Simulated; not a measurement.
# Bi2Ir2O2, a composed functional: a self-consistent calculation at fixed positions

Program: an electronic-structure code (development build), plane waves with its own PAW datasets. The cell is a known structure type with other elements put in, at an estimated volume. It was generated, and needn't be a real material.

## Input

Lengths are in Å, energies in eV and positions fractional. Keys for the starting density, mixing and convergence are left out.

```yaml
crystal:
  lattice:
    - [3.845522, 0.0, 0.0]
    - [0.0, 3.845522, 0.0]
    - [0.0, 0.0, 6.382584]
  atoms:
    - { symbol: Bi, position: [0.0, 0.5, 0.2077] }
    - { symbol: Bi, position: [0.5, 0.0, 0.7923] }
    - { symbol: Ir, position: [0.0, 0.5, 0.6524] }
    - { symbol: Ir, position: [0.5, 0.0, 0.3476] }
    - { symbol: O, position: [0.0, 0.0, 0.0] }
    - { symbol: O, position: [0.5, 0.5, 0.0] }
kpoints:
  mp_grid: { grid: [5, 5, 3], shift: [0.0, 0.0, 0.0] }
magnetization:
  spin_polarized: false
scf:
  occupations: { method: fermi_dirac }
  lower_state_search: "off"
hamiltonian:
  pseudopotentials: { kind: paw }
  xc: { exchange: b88, correlation: lda }
basis:
  ecutwfc: 420
```

## Result

- Free energy: -50352.2198 eV per cell, -8392.0366 eV per atom (its zero depends on the PAW datasets)
- Energy extrapolated to zero smearing: -50352.1242 eV per cell
- Valence electrons: 76
- k-points at the start of the run: 12
- Spin: not polarised

Electrons near each atom are the smooth valence density's integral over a sphere (radii in Å: Bi 1.40, Ir 1.40, O 0.95). The spheres may overlap, only waves up to 11 Å⁻¹ are summed, and the values aren't ionic charges.

| Atom | Electrons |
|---|---|
| Bi 1 | 12.88 |
| Bi 2 | 12.88 |
| Ir 3 | 15.86 |
| Ir 4 | 15.86 |
| O 5 | 5.68 |
| O 6 | 5.68 |

Long-wave Fourier components of the smooth valence density, as its integral over the cell times exp(-iG·r), in electrons:

| h k l | d, Å | Re | Im |
|---|---|---|---|
| 0 0 1 | 6.383 | 0.59 | 0.00 |
| 0 1 1 | 3.294 | 0.00 | -1.16 |
| 0 1 -1 | 3.294 | 0.00 | 1.16 |
| 1 0 1 | 3.294 | 0.00 | 1.16 |
| 1 0 -1 | 3.294 | 0.00 | -1.16 |
| 0 0 2 | 3.191 | -12.3 | 0.00 |
| 1 1 0 | 2.719 | -23.6 | 0.00 |
| 1 -1 0 | 2.719 | -23.6 | 0.00 |
| 1 1 1 | 2.502 | 14.0 | 0.00 |
| 1 1 -1 | 2.502 | 14.0 | 0.00 |
| 1 -1 1 | 2.502 | 14.0 | 0.00 |
| 1 -1 -1 | 2.502 | 14.0 | 0.00 |
| 0 1 2 | 2.456 | 0.00 | 21.3 |
| 0 1 -2 | 2.456 | 0.00 | -21.3 |

This state isn't known to be the ground state.
